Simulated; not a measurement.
# CoBr2, revPBE: a self-consistent calculation at fixed positions

Program: an electronic-structure code (development build), plane waves with its own PAW datasets. The cell is strained, with displaced atoms. It was generated, and needn't be a real material.

## Input

Lengths are in Å, energies in eV and positions fractional. Keys for the starting density, mixing and convergence are left out.

```yaml
crystal:
  lattice:
    - [1.834067, 3.254011, -0.088613]
    - [-1.830871, 3.252166, -0.015284]
    - [-0.121344, -0.099262, 6.105219]
  atoms:
    - { symbol: Co, position: [0.020901, 0.993373, 0.012222] }
    - { symbol: Br, position: [0.338935, 0.345783, 0.259535] }
    - { symbol: Br, position: [0.65138, 0.667516, 0.755129] }
kpoints:
  mp_grid: { grid: [6, 6, 3], shift: [0.5, 0.5, 0.0] }
magnetization:
  spin_polarized: false
scf:
  occupations: { method: fermi_dirac, width: 0.0556 }
  lower_state_search: "off"
hamiltonian:
  pseudopotentials: { kind: paw }
  xc: revpbe
basis:
  ecutwfc: 420
```

## Result

- Free energy: -10704.9881 eV per cell, -3568.3294 eV per atom (its zero depends on the PAW datasets)
- Energy extrapolated to zero smearing: -10704.9528 eV per cell
- Valence electrons: 31
- k-points at the start of the run: 54
- Spin: not polarised

Electrons near each atom are the smooth valence density's integral over a sphere (radii in Å: Co 1.39, Br 1.40). The spheres may overlap, only waves up to 11 Å⁻¹ are summed, and the values aren't ionic charges.

| Atom | Electrons |
|---|---|
| Co 1 | 16.17 |
| Br 2 | 6.04 |
| Br 3 | 6.02 |

Long-wave Fourier components of the smooth valence density, as the integral over the cell of the density times exp(-iG·r), in electrons:

| h k l | d, Å | Re | Im |
|---|---|---|---|
| 0 0 1 | 6.099 | 15.4 | -1.18 |
| 1 1 0 | 3.252 | 10.3 | -1.14 |
| 1 0 0 | 3.192 | 9.31 | -1.80 |
| 0 1 0 | 3.191 | 9.55 | 0.68 |
| 0 0 2 | 3.050 | 6.70 | -1.41 |
| 1 1 -1 | 2.909 | 7.50 | -0.33 |
| 1 0 -1 | 2.888 | 16.6 | -0.34 |
| 0 1 1 | 2.850 | 7.92 | -0.04 |
| 1 1 1 | 2.832 | 16.6 | -2.29 |
| 0 1 -1 | 2.806 | 16.2 | 1.46 |
| 1 0 1 | 2.771 | 7.79 | -2.45 |
| 1 0 -2 | 2.263 | 12.0 | 0.39 |
| 1 1 -2 | 2.261 | 11.7 | 0.77 |
| 0 1 2 | 2.226 | 11.8 | -1.35 |

This state isn't known to be the ground state. Spin polarisation was switched off, and a magnetic state may lie much lower.
